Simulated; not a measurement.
# LaBa2ZnO6, r2SCAN: a self-consistent calculation at fixed positions

Program: an electronic-structure code (development build), plane waves with its own PAW datasets. The cell is disordered. It was generated, and needn't be a real material.

## Input

Lengths are in Å, energies in eV and positions fractional. Keys for the starting density, mixing and convergence are left out.

```yaml
crystal:
  lattice:
    - [7.090001, 1.123388, -0.288857]
    - [-0.5547, 5.929004, -0.702638]
    - [0.936322, -0.076814, 3.495702]
  atoms:
    - { symbol: La, position: [0.371183, 0.395848, 0.202857] }
    - { symbol: Ba, position: [0.655774, 0.901953, 0.88283] }
    - { symbol: Ba, position: [0.854845, 0.397944, 0.043315] }
    - { symbol: Zn, position: [0.285424, 0.771371, 0.823646] }
    - { symbol: O, position: [0.608187, 0.492374, 0.666844] }
    - { symbol: O, position: [0.378452, 0.039392, 0.494679] }
    - { symbol: O, position: [0.080258, 0.614815, 0.637988] }
    - { symbol: O, position: [0.972862, 0.777307, 0.402207] }
    - { symbol: O, position: [0.192624, 0.22188, 0.730745] }
    - { symbol: O, position: [0.08033, 0.153212, 0.359468] }
kpoints:
  mp_grid: { grid: [3, 3, 5], shift: [0.5, 0.5, 0.5] }
magnetization:
  spin_polarized: false
scf:
  occupations: { method: fermi_dirac }
  lower_state_search: "off"
hamiltonian:
  pseudopotentials: { kind: paw }
  xc: r2scan
basis:
  ecutwfc: 500
```

## Result

- Free energy: -24925.2744 eV per cell, -2492.5274 eV per atom (its zero depends on the PAW datasets)
- Energy extrapolated to zero smearing: -24925.1848 eV per cell
- Valence electrons: 79
- k-points at the start of the run: 23
- Spin: not polarised

Electrons near each atom are the smooth valence density's integral over a sphere (radii in Å: La 1.40, Ba 1.40, Zn 1.40, O 0.95). The spheres may overlap, only waves up to 11 Å⁻¹ are summed, and the values aren't ionic charges.

| Atom | Electrons |
|---|---|
| La 1 | 8.31 |
| Ba 2 | 7.51 |
| Ba 3 | 7.54 |
| Zn 4 | 11.40 |
| O 5 | 5.70 |
| O 6 | 5.59 |
| O 7 | 5.62 |
| O 8 | 5.52 |
| O 9 | 5.56 |
| O 10 | 5.47 |

Long-wave Fourier components of the smooth valence density, as its integral over the cell times exp(-iG·r), in electrons:

| h k l | d, Å | Re | Im |
|---|---|---|---|
| 1 0 0 | 6.980 | 1.03 | -14.6 |
| 0 1 0 | 5.888 | -4.30 | 3.14 |
| 1 1 0 | 4.754 | -1.63 | -4.26 |
| 1 -1 0 | 4.283 | -1.22 | -4.75 |
| 2 0 0 | 3.490 | -3.60 | -0.34 |
| 0 0 1 | 3.481 | -4.98 | 11.0 |
| 1 0 1 | 3.443 | -0.35 | 0.13 |
| 0 1 -1 | 3.260 | 7.15 | 2.27 |
| 2 1 0 | 3.151 | -3.32 | -0.06 |
| 1 -1 1 | 3.146 | -8.33 | -0.19 |
| 0 2 0 | 2.944 | -5.68 | 2.35 |
| 2 -1 0 | 2.872 | -0.11 | 2.49 |
| 1 0 -1 | 2.866 | -9.85 | 8.75 |
| 1 1 1 | 2.825 | 9.17 | 0.73 |

This state isn't known to be the ground state.
